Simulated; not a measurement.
# Mg2Sn2Ni4, r2SCAN: a self-consistent calculation at fixed positions

Program: an electronic-structure code (development build), plane waves with its own PAW datasets. The cell is strained, with displaced atoms. It was generated, and needn't be a real material.

## Input

Lengths are in Å, energies in eV and positions fractional. Keys for the starting density, mixing and convergence are left out.

```yaml
crystal:
  lattice:
    - [-2.984757, -0.061225, 2.870156]
    - [3.027986, -0.003219, 2.913385]
    - [0.058006, 5.935847, -0.064444]
  atoms:
    - { symbol: Mg, position: [0.014576, 0.943017, 0.503062] }
    - { symbol: Mg, position: [0.578494, 0.565126, 0.991179] }
    - { symbol: Sn, position: [0.018296, 0.978882, 0.015007] }
    - { symbol: Sn, position: [0.468063, 0.498502, 0.519926] }
    - { symbol: Ni, position: [0.998104, 0.485964, 0.272487] }
    - { symbol: Ni, position: [0.513894, 0.976768, 0.731156] }
    - { symbol: Ni, position: [0.012814, 0.470369, 0.7377] }
    - { symbol: Ni, position: [0.492815, 0.039871, 0.237939] }
kpoints:
  mp_grid: { grid: [4, 4, 3], shift: [0.0, 0.5, 0.5] }
magnetization:
  spin_polarized: false
scf:
  occupations: { method: fermi_dirac, width: 0.0801 }
  lower_state_search: "off"
hamiltonian:
  pseudopotentials: { kind: paw }
  xc: r2scan
basis:
  ecutwfc: 500
```

## Result

- Free energy: -39310.8798 eV per cell, -4913.8600 eV per atom (its zero depends on the PAW datasets)
- Energy extrapolated to zero smearing: -39310.8527 eV per cell
- Valence electrons: 120
- k-points at the start of the run: 24
- Spin: not polarised

Electrons near each atom are the smooth valence density's integral over a sphere (radii in Å: Mg 1.40, Sn 1.40, Ni 1.38). The spheres may overlap, only waves up to 11 Å⁻¹ are summed, and the values aren't ionic charges.

| Atom | Electrons |
|---|---|
| Mg 1 | 9.65 |
| Mg 2 | 9.61 |
| Sn 3 | 12.74 |
| Sn 4 | 12.85 |
| Ni 5 | 18.00 |
| Ni 6 | 18.04 |
| Ni 7 | 18.06 |
| Ni 8 | 17.97 |

Long-wave Fourier components of the smooth valence density, as the integral over the cell of the density times exp(-iG·r), in electrons:

| h k l | d, Å | Re | Im |
|---|---|---|---|
| 0 0 1 | 5.934 | -4.33 | 1.08 |
| 0 1 0 | 4.199 | -0.25 | 1.58 |
| 1 0 0 | 4.136 | 1.11 | -0.52 |
| 1 0 -1 | 3.441 | 1.74 | 6.96 |
| 0 1 -1 | 3.431 | 10.9 | 3.40 |
| 0 1 1 | 3.424 | 2.11 | -0.39 |
| 1 0 1 | 3.347 | 0.29 | 2.87 |
| 1 -1 0 | 3.006 | -23.8 | -0.34 |
| 0 0 2 | 2.967 | -23.3 | -6.63 |
| 1 1 0 | 2.891 | -26.6 | -2.69 |
| 1 -1 -1 | 2.703 | 13.4 | -2.78 |
| 1 -1 1 | 2.660 | -5.52 | -0.96 |
| 1 1 -1 | 2.622 | -2.35 | -8.09 |
| 1 1 1 | 2.576 | 4.62 | -7.45 |

This state isn't known to be the ground state. Spin polarisation was switched off, and a magnetic state may lie much lower.
